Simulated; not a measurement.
# BaEr2NiIn5, PBE: a self-consistent calculation at fixed positions

Program: an electronic-structure code (development build), plane waves with its own PAW datasets. The cell is a known structure type with other elements put in, at an estimated volume. It was generated, and needn't be a real material.

## Input

Lengths are in Å, energies in eV and positions fractional. Keys for the starting density, mixing and convergence are left out.

```yaml
crystal:
  lattice:
    - [0.0, 6.807801, 0.0]
    - [4.449213, 0.0, 0.0]
    - [2.224606, 3.403901, -6.697285]
  atoms:
    - { symbol: Ba, position: [0.5, 0.0, 0.0] }
    - { symbol: Er, position: [0.2028, 0.2028, 0.5944] }
    - { symbol: Er, position: [0.7972, 0.7972, 0.4056] }
    - { symbol: Ni, position: [0.0, 0.5, 0.0] }
    - { symbol: In, position: [0.3905, 0.6487, 0.7026] }
    - { symbol: In, position: [0.9069, 0.6487, 0.7026] }
    - { symbol: In, position: [0.6095, 0.3513, 0.2974] }
    - { symbol: In, position: [0.0931, 0.3513, 0.2974] }
    - { symbol: In, position: [0.0, 0.0, 0.0] }
kpoints:
  mp_grid: { grid: [3, 4, 3], shift: [0.0, 0.0, 0.5] }
magnetization:
  spin_polarized: false
scf:
  occupations: { method: fermi_dirac }
  lower_state_search: "off"
hamiltonian:
  pseudopotentials: { kind: paw }
  xc: pbe
basis:
  ecutwfc: 420
```

## Result

- Free energy: -63948.2602 eV per cell, -7105.3622 eV per atom (its zero depends on the PAW datasets)
- Energy extrapolated to zero smearing: -63947.7048 eV per cell
- Valence electrons: 137
- k-points at the start of the run: 14
- Spin: not polarised

Electrons near each atom are the smooth valence density's integral over a sphere (radii in Å: Ba 1.40, Er 1.40, Ni 1.38, In 1.40). The spheres may overlap, only waves up to 11 Å⁻¹ are summed, and the values aren't ionic charges.

| Atom | Electrons |
|---|---|
| Ba 1 | 7.44 |
| Er 2 | 20.41 |
| Er 3 | 20.41 |
| Ni 4 | 18.21 |
| In 5 | 11.73 |
| In 6 | 11.73 |
| In 7 | 11.73 |
| In 8 | 11.73 |
| In 9 | 12.05 |

Long-wave Fourier components of the smooth valence density, as its integral over the cell times exp(-iG·r), in electrons:

| h k l | d, Å | Re | Im |
|---|---|---|---|
| 0 0 1 | 6.697 | -10.4 | 0.00 |
| 1 0 0 | 6.069 | 33.2 | 0.00 |
| 1 0 1 | 6.069 | 33.2 | 0.00 |
| 0 1 0 | 4.222 | -13.1 | 0.00 |
| 0 1 1 | 4.222 | -13.1 | 0.00 |
| 1 0 -1 | 3.733 | -8.06 | 0.00 |
| 1 0 2 | 3.733 | -8.06 | 0.00 |
| 1 -1 0 | 3.724 | 20.3 | 0.00 |
| 1 1 1 | 3.724 | 20.3 | 0.00 |
| 2 0 1 | 3.404 | 25.1 | 0.00 |
| 0 0 2 | 3.349 | 11.0 | 0.00 |
| 1 -1 1 | 3.255 | -34.9 | 0.00 |
| 1 -1 -1 | 3.255 | -34.9 | 0.00 |
| 1 1 0 | 3.255 | -34.9 | 0.00 |

This state isn't known to be the ground state.
